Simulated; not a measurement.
# Sn2Zn2S8Y4, r2SCAN: a self-consistent calculation at fixed positions

Program: an electronic-structure code (development build), plane waves with its own PAW datasets. The cell is a known structure type with other elements put in, at an estimated volume. It was generated, and needn't be a real material.

## Input

Lengths are in Å, energies in eV and positions fractional. Keys for the starting density, mixing and convergence are left out.

```yaml
crystal:
  lattice:
    - [6.70679, 0.0, 0.0]
    - [0.0, 7.043587, 0.0]
    - [-0.103263, 0.0, 8.451678]
  atoms:
    - { symbol: Sn, position: [0.8108, 0.3221, 0.0222] }
    - { symbol: Sn, position: [0.3108, 0.6779, 0.5222] }
    - { symbol: Zn, position: [0.3098, 0.1776, 0.7667] }
    - { symbol: Zn, position: [0.8098, 0.8224, 0.2667] }
    - { symbol: S, position: [0.1709, 0.3152, 0.0132] }
    - { symbol: S, position: [0.6709, 0.6848, 0.5132] }
    - { symbol: S, position: [0.6824, 0.1812, 0.7831] }
    - { symbol: S, position: [0.1824, 0.8188, 0.2831] }
    - { symbol: S, position: [0.6945, 0.648, 0.0291] }
    - { symbol: S, position: [0.1945, 0.352, 0.5291] }
    - { symbol: S, position: [0.6965, 0.1572, 0.2561] }
    - { symbol: S, position: [0.1965, 0.8428, 0.7561] }
    - { symbol: "Y", position: [0.307, 0.173, 0.287] }
    - { symbol: "Y", position: [0.807, 0.827, 0.787] }
    - { symbol: "Y", position: [0.314, 0.672, 0.995] }
    - { symbol: "Y", position: [0.814, 0.328, 0.495] }
kpoints:
  mp_grid: { grid: [3, 3, 2], shift: [0.0, 0.0, 0.5] }
magnetization:
  spin_polarized: false
scf:
  occupations: { method: fermi_dirac, width: 0.1384 }
  lower_state_search: "off"
hamiltonian:
  pseudopotentials: { kind: paw }
  xc: r2scan
basis:
  ecutwfc: 500
```

## Result

- Free energy: -41427.3054 eV per cell, -2589.2066 eV per atom (its zero depends on the PAW datasets)
- Energy extrapolated to zero smearing: -41426.9845 eV per cell
- Valence electrons: 144
- k-points at the start of the run: 6
- Spin: not polarised

Electrons near each atom are the smooth valence density's integral over a sphere (radii in Å: Sn 1.40, Zn 1.40, S 1.32, Y 1.40). The spheres may overlap, only waves up to 11 Å⁻¹ are summed, and the values aren't ionic charges.

| Atom | Electrons |
|---|---|
| Sn 1 | 12.50 |
| Sn 2 | 12.50 |
| Zn 3 | 11.14 |
| Zn 4 | 11.14 |
| S 5 | 5.49 |
| S 6 | 5.49 |
| S 7 | 5.48 |
| S 8 | 5.48 |
| S 9 | 5.57 |
| S 10 | 5.57 |
| S 11 | 5.58 |
| S 12 | 5.58 |
| Y 13 | 8.97 |
| Y 14 | 8.97 |
| Y 15 | 8.97 |
| Y 16 | 8.97 |

Long-wave Fourier components of the smooth valence density, as its integral over the cell times exp(-iG·r), in electrons:

| h k l | d, Å | Re | Im |
|---|---|---|---|
| 0 1 0 | 7.044 | -1.47 | 0.00 |
| 0 1 1 | 5.411 | 2.26 | -6.92 |
| 0 1 -1 | 5.411 | -2.26 | -6.92 |
| 1 0 -1 | 5.285 | -6.05 | 13.0 |
| 1 0 1 | 5.222 | 12.2 | 5.13 |
| 1 1 0 | 4.857 | 1.42 | -1.72 |
| 1 -1 0 | 4.857 | -1.42 | 1.72 |
| 1 1 -1 | 4.227 | -1.68 | -2.30 |
| 1 -1 -1 | 4.227 | -1.68 | -2.30 |
| 0 0 2 | 4.226 | 2.14 | 5.43 |
| 1 1 1 | 4.195 | 0.53 | -2.99 |
| 1 -1 1 | 4.195 | 0.53 | -2.99 |
| 0 1 2 | 3.624 | -40.1 | 9.71 |
| 0 1 -2 | 3.624 | -40.1 | -9.71 |

This state isn't known to be the ground state.
